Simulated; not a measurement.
# Au4Hg2Bi2, PBE: a self-consistent calculation at fixed positions

Program: an electronic-structure code (development build), plane waves with its own PAW datasets. The cell is a known structure type with other elements put in, then strained and with its atoms displaced. It was generated, and needn't be a real material.

## Input

Lengths are in Å, energies in eV and positions fractional. Keys for the starting density, mixing and convergence are left out.

```yaml
crystal:
  lattice:
    - [3.585654, 4.387984, -0.027494]
    - [3.561643, -4.36814, -0.011239]
    - [-1.71244, 0.005084, -5.423327]
  atoms:
    - { symbol: Au, position: [0.916797, 0.916378, 0.475259] }
    - { symbol: Au, position: [0.530577, 0.49988, 0.50149] }
    - { symbol: Au, position: [0.189003, 0.691808, 0.134156] }
    - { symbol: Au, position: [0.700245, 0.175755, 0.08333] }
    - { symbol: Hg, position: [0.112987, 0.07988, 0.93617] }
    - { symbol: Hg, position: [0.654282, 0.610296, 0.959191] }
    - { symbol: Bi, position: [0.464119, 0.063601, 0.59665] }
    - { symbol: Bi, position: [0.026435, 0.531938, 0.572587] }
kpoints:
  mp_grid: { grid: [4, 4, 4], shift: [0.5, 0.5, 0.5] }
magnetization:
  spin_polarized: false
scf:
  occupations: { method: fermi_dirac }
  lower_state_search: "off"
hamiltonian:
  pseudopotentials: { kind: paw }
  xc: pbe
basis:
  ecutwfc: 420
```

## Result

- Free energy: -105014.7725 eV per cell, -13126.8466 eV per atom (its zero depends on the PAW datasets)
- Energy extrapolated to zero smearing: -105014.7400 eV per cell
- Valence electrons: 146
- k-points at the start of the run: 32
- Spin: not polarised

Electrons near each atom are the smooth valence density's integral over a sphere (radii in Å: Au 1.40, Hg 1.40, Bi 1.40). The spheres may overlap, only waves up to 11 Å⁻¹ are summed, and the values aren't ionic charges.

| Atom | Electrons |
|---|---|
| Au 1 | 18.05 |
| Au 2 | 18.07 |
| Au 3 | 17.83 |
| Au 4 | 17.86 |
| Hg 5 | 18.70 |
| Hg 6 | 18.72 |
| Bi 7 | 12.92 |
| Bi 8 | 12.95 |

Long-wave Fourier components of the smooth valence density, as its integral over the cell times exp(-iG·r), in electrons:

| h k l | d, Å | Re | Im |
|---|---|---|---|
| 0 0 1 | 5.433 | 4.36 | 0.49 |
| 1 0 0 | 5.401 | 2.63 | 9.85 |
| 0 1 0 | 5.367 | 0.44 | 9.16 |
| 1 -1 0 | 4.378 | 11.1 | -15.0 |
| 1 0 -1 | 4.370 | 2.36 | 2.46 |
| 0 1 -1 | 4.365 | 0.01 | -7.19 |
| 1 0 1 | 3.451 | 3.27 | -3.00 |
| 0 1 1 | 3.436 | 11.7 | -3.19 |
| 1 -1 1 | 3.415 | -0.20 | 17.2 |
| 1 1 0 | 3.414 | 24.4 | 4.86 |
| 1 -1 -1 | 3.403 | -12.1 | -12.4 |
| 1 1 -1 | 3.375 | -5.96 | -4.45 |
| 0 0 2 | 2.716 | 49.5 | -15.1 |
| 2 0 0 | 2.700 | 9.43 | -29.4 |

This state isn't known to be the ground state.
